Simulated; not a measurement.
# RePrS2, LDA: a self-consistent calculation at fixed positions

Program: an electronic-structure code (development build), plane waves with its own PAW datasets. The cell is a known structure type with other elements put in, at an estimated volume. It was generated, and needn't be a real material.

## Input

Lengths are in Å, energies in eV and positions fractional. Keys for the starting density, mixing and convergence are left out.

```yaml
crystal:
  lattice:
    - [1.85636143, 3.2153095, 0.0]
    - [-1.85636143, 3.2153095, 0.0]
    - [0.0, -2.14354, 6.79808251]
  atoms:
    - { symbol: Re, position: [0.0, 0.0, 0.0], spin: 2, spin_axis: [1.0, 0.0, 0.0] }
    - { symbol: Pr, position: [0.5, 0.5, 0.5], spin: 2, spin_axis: [1.0, 0.0, 0.0] }
    - { symbol: S, position: [0.23376, 0.23376, 0.70128] }
    - { symbol: S, position: [0.76624, 0.76624, 0.29872] }
kpoints:
  mp_grid: { grid: [6, 6, 3], shift: [0.5, 0.5, 0.0] }
magnetization:
  noncollinear: true
  spin_orbit: false
  spin_spiral: { q: [0.0, 0.0, 0.0] }
scf:
  occupations: { method: fermi_dirac }
hamiltonian:
  pseudopotentials: { kind: paw }
  xc: lda
basis:
  ecutwfc: 420
```

## Result

- Free energy: -19097.4823 eV per cell, -4774.3706 eV per atom (its zero depends on the PAW datasets)
- Energy extrapolated to zero smearing: -19097.3346 eV per cell
- Valence electrons: 40
- k-points at the start of the run: 33
- Spin: spinor wavefunctions

Electrons near each atom are the smooth valence density's integral over a sphere (radii in Å: Re 1.40, Pr 1.40, S 1.32). The spheres may overlap, only waves up to 11 Å⁻¹ are summed, and the values aren't ionic charges. The spin moments are the program's own, under a smooth weight round each atom that overlaps its neighbours', so an atom can show some of a neighbour's spin and they needn't add up to the total. Each is in the spiral's frame at its atom.

| Atom | Electrons | Spin moment (x, y, z), μB |
|---|---|---|
| Re 1 | 13.01 | 1.43, 0.00, 0.00 |
| Pr 2 | 10.93 | 1.64, 0.00, 0.00 |
| S 3 | 5.52 | 0.06, 0.00, 0.00 |
| S 4 | 5.52 | 0.06, 0.00, 0.00 |

Long-wave Fourier components of the smooth valence density, as its integral over the cell times exp(-iG·r), in electrons:

| h k l | d, Å | Re | Im |
|---|---|---|---|
| 0 0 1 | 6.798 | -0.72 | 0.00 |
| 0 0 2 | 3.399 | 10.9 | 0.00 |
| 1 0 0 | 3.176 | 3.12 | 0.00 |
| 0 1 0 | 3.176 | 3.12 | 0.00 |
| 1 1 -1 | 3.176 | 3.12 | 0.00 |
| 0 1 -1 | 3.067 | 8.84 | 0.00 |
| 1 0 -1 | 3.067 | 8.84 | 0.00 |
| 1 1 0 | 3.067 | 8.84 | 0.00 |
| 0 1 1 | 2.720 | 16.1 | 0.00 |
| 1 0 1 | 2.720 | 16.1 | 0.00 |
| 1 1 -2 | 2.720 | 16.1 | 0.00 |
| 0 1 -2 | 2.525 | 4.33 | 0.00 |
| 1 0 -2 | 2.525 | 4.33 | 0.00 |
| 1 1 1 | 2.525 | 4.33 | 0.00 |

This state isn't known to be the ground state. An open f shell has many self-consistent states, and a run often ends in a higher one.
